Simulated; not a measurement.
# Cl2YCo3O7, r2SCAN: a self-consistent calculation at fixed positions

Program: an electronic-structure code (development build), plane waves with its own PAW datasets. The cell is a known structure type with other elements put in, at an estimated volume. It was generated, and needn't be a real material.

## Input

Lengths are in Å, energies in eV and positions fractional. Keys for the starting density, mixing and convergence are left out.

```yaml
crystal:
  lattice:
    - [3.6646697, 0.0, 0.0]
    - [0.0, 3.72804528, 0.0]
    - [0.0, 0.0, 11.1912422]
  atoms:
    - { symbol: Cl, position: [0.5, 0.5, 0.1841] }
    - { symbol: Cl, position: [0.5, 0.5, 0.8159] }
    - { symbol: "Y", position: [0.5, 0.5, 0.5] }
    - { symbol: Co, position: [0.0, 0.0, 0.0] }
    - { symbol: Co, position: [0.0, 0.0, 0.3547] }
    - { symbol: Co, position: [0.0, 0.0, 0.6453] }
    - { symbol: O, position: [0.0, 0.0, 0.1587] }
    - { symbol: O, position: [0.0, 0.0, 0.8413] }
    - { symbol: O, position: [0.5, 0.0, 0.3768] }
    - { symbol: O, position: [0.5, 0.0, 0.6232] }
    - { symbol: O, position: [0.0, 0.5, 0.3776] }
    - { symbol: O, position: [0.0, 0.5, 0.6224] }
    - { symbol: O, position: [0.0, 0.5, 0.0] }
kpoints:
  mp_grid: { grid: [5, 5, 2], shift: [0.0, 0.5, 0.0] }
magnetization:
  spin_polarized: false
scf:
  occupations: { method: fermi_dirac }
  lower_state_search: "off"
hamiltonian:
  pseudopotentials: { kind: paw }
  xc: r2scan
basis:
  ecutwfc: 500
```

## Result

- Free energy: -25392.9827 eV per cell, -1953.3064 eV per atom (its zero depends on the PAW datasets)
- Energy extrapolated to zero smearing: -25392.7493 eV per cell
- Valence electrons: 118
- k-points at the start of the run: 18
- Spin: not polarised

Electrons near each atom are the smooth valence density's integral over a sphere (radii in Å: Cl 1.28, Y 1.40, Co 1.39, O 0.95). The spheres may overlap, only waves up to 11 Å⁻¹ are summed, and the values aren't ionic charges.

| Atom | Electrons |
|---|---|
| Cl 1 | 5.94 |
| Cl 2 | 5.94 |
| Y 3 | 9.19 |
| Co 4 | 17.75 |
| Co 5 | 17.55 |
| Co 6 | 17.55 |
| O 7 | 5.45 |
| O 8 | 5.45 |
| O 9 | 5.76 |
| O 10 | 5.76 |
| O 11 | 5.75 |
| O 12 | 5.75 |
| O 13 | 5.50 |

Long-wave Fourier components of the smooth valence density, as its integral over the cell times exp(-iG·r), in electrons:

| h k l | d, Å | Re | Im |
|---|---|---|---|
| 0 0 1 | 11.191 | -13.2 | 0.00 |
| 0 0 2 | 5.596 | 9.83 | 0.00 |
| 0 0 3 | 3.730 | 32.5 | 0.00 |
| 0 1 0 | 3.728 | 30.2 | 0.00 |
| 1 0 0 | 3.665 | 39.9 | 0.00 |
| 0 1 1 | 3.537 | 0.26 | 0.00 |
| 0 1 -1 | 3.537 | 0.26 | 0.00 |
| 1 0 1 | 3.483 | 9.70 | 0.00 |
| 1 0 -1 | 3.483 | 9.70 | 0.00 |
| 0 1 2 | 3.103 | -2.60 | 0.00 |
| 0 1 -2 | 3.103 | -2.60 | 0.00 |
| 1 0 2 | 3.066 | 6.49 | 0.00 |
| 1 0 -2 | 3.066 | 6.49 | 0.00 |
| 0 0 4 | 2.798 | -23.1 | 0.00 |

This state isn't known to be the ground state.
